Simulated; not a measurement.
# GaF4, a composed functional: a self-consistent calculation at fixed positions

Program: an electronic-structure code (development build), plane waves with its own PAW datasets. The system is an isolated atom, molecule or cluster in a periodic box.

## Input

Lengths are in Å, energies in eV and positions fractional. Keys for the starting density, mixing and convergence are left out.

```yaml
crystal:
  lattice:
    - [13.830583, 0.0, 0.0]
    - [0.0, 13.830583, 0.0]
    - [0.0, 0.0, 13.830583]
  atoms:
    - { symbol: Ga, position: [0.5, 0.5, 0.5] }
    - { symbol: F, position: [0.634357828, 0.5, 0.5] }
    - { symbol: F, position: [0.5, 0.634357828, 0.5] }
    - { symbol: F, position: [0.365642172, 0.5, 0.5] }
    - { symbol: F, position: [0.5, 0.365642172, 0.5] }
kpoints:
  mp_grid: { grid: [1, 1, 1], shift: [0.0, 0.0, 0.0] }
magnetization:
  spin_polarized: false
scf:
  occupations: { method: fermi_dirac, width: 0.0806 }
  lower_state_search: "off"
hamiltonian:
  pseudopotentials: { kind: paw }
  xc: { exchange: rpw86, correlation: lda }
total_charge: 1
basis:
  ecutwfc: 420
```

## Result

- Free energy: -7131.0660 eV per cell, -1426.2132 eV per atom (its zero depends on the PAW datasets)
- Energy extrapolated to zero smearing: -7130.9345 eV per cell
- Valence electrons: 40
- k-points at the start of the run: 1
- Spin: not polarised

Electrons near each atom are the smooth valence density's integral over a sphere (radii in Å: Ga 1.40, F 0.96). The spheres may overlap, only waves up to 11 Å⁻¹ are summed, and the values aren't ionic charges.

| Atom | Electrons |
|---|---|
| Ga 1 | 12.69 |
| F 2 | 6.45 |
| F 3 | 6.45 |
| F 4 | 6.45 |
| F 5 | 6.45 |

Long-wave Fourier components of the smooth valence density, as its integral over the cell times exp(-iG·r), in electrons:

| h k l | d, Å | Re | Im |
|---|---|---|---|
| 0 0 1 | 13.831 | -39.4 | 0.00 |
| 0 1 0 | 13.831 | -34.8 | 0.00 |
| 1 0 0 | 13.831 | -34.8 | 0.00 |
| 0 1 1 | 9.780 | 34.3 | 0.00 |
| 0 1 -1 | 9.780 | 34.3 | 0.00 |
| 1 0 1 | 9.780 | 34.3 | 0.00 |
| 1 0 -1 | 9.780 | 34.3 | 0.00 |
| 1 1 0 | 9.780 | 29.7 | 0.00 |
| 1 -1 0 | 9.780 | 29.7 | 0.00 |
| 1 1 1 | 7.985 | -29.3 | 0.00 |
| 1 1 -1 | 7.985 | -29.3 | 0.00 |
| 1 -1 1 | 7.985 | -29.3 | 0.00 |
| 1 -1 -1 | 7.985 | -29.3 | 0.00 |
| 0 0 2 | 6.915 | 37.8 | 0.00 |

This state isn't known to be the ground state.
